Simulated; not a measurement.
# Mg2Na2Sb2, PBE: a self-consistent calculation at fixed positions

Program: an electronic-structure code (development build), plane waves with its own PAW datasets. The cell is strained, with displaced atoms. It was generated, and needn't be a real material.

## Input

Lengths are in Å, energies in eV and positions fractional. Keys for the starting density, mixing and convergence are left out.

```yaml
crystal:
  lattice:
    - [4.675538, -0.010249, 0.013066]
    - [-0.010249, 4.660836, 0.015571]
    - [0.021454, 0.025567, 7.624979]
  atoms:
    - { symbol: Mg, position: [0.003601, 0.007793, 0.008457] }
    - { symbol: Mg, position: [0.51596, 0.498845, 0.991409] }
    - { symbol: Na, position: [0.517589, 0.02729, 0.641037] }
    - { symbol: Na, position: [0.011032, 0.507263, 0.335645] }
    - { symbol: Sb, position: [0.494727, 0.98197, 0.23291] }
    - { symbol: Sb, position: [0.998312, 0.498011, 0.768547] }
kpoints:
  mp_grid: { grid: [4, 4, 3], shift: [0.5, 0.0, 0.0] }
magnetization:
  spin_polarized: false
scf:
  occupations: { method: fermi_dirac }
  lower_state_search: "off"
hamiltonian:
  pseudopotentials: { kind: paw }
  xc: pbe
basis:
  ecutwfc: 420
```

## Result

- Free energy: -19792.4799 eV per cell, -3298.7466 eV per atom (its zero depends on the PAW datasets)
- Energy extrapolated to zero smearing: -19792.4795 eV per cell
- Valence electrons: 68
- k-points at the start of the run: 24
- Spin: not polarised

Electrons near each atom are the smooth valence density's integral over a sphere (radii in Å: Mg 1.40, Na 1.40, Sb 1.40). The spheres may overlap, only waves up to 11 Å⁻¹ are summed, and the values aren't ionic charges.

| Atom | Electrons |
|---|---|
| Mg 1 | 8.90 |
| Mg 2 | 8.90 |
| Na 3 | 8.21 |
| Na 4 | 8.21 |
| Sb 5 | 13.21 |
| Sb 6 | 13.20 |

Long-wave Fourier components of the smooth valence density, as the integral over the cell of the density times exp(-iG·r), in electrons:

| h k l | d, Å | Re | Im |
|---|---|---|---|
| 0 0 1 | 7.625 | 11.9 | -0.71 |
| 1 0 0 | 4.675 | 0.07 | 0.70 |
| 0 1 0 | 4.661 | -0.19 | -0.23 |
| 1 0 1 | 3.996 | -0.60 | 9.39 |
| 0 1 1 | 3.989 | 1.68 | -10.4 |
| 1 0 -1 | 3.976 | 2.60 | -8.66 |
| 0 1 -1 | 3.965 | -3.55 | 10.9 |
| 0 0 2 | 3.812 | -10.2 | -0.51 |
| 1 -1 0 | 3.308 | -18.3 | -0.07 |
| 1 1 0 | 3.294 | -17.8 | -0.13 |
| 1 -1 -1 | 3.036 | 18.6 | -0.88 |
| 1 -1 1 | 3.034 | 21.0 | 0.23 |
| 1 1 1 | 3.033 | 17.7 | -2.25 |
| 1 1 -1 | 3.014 | 21.4 | -3.54 |

This state isn't known to be the ground state.
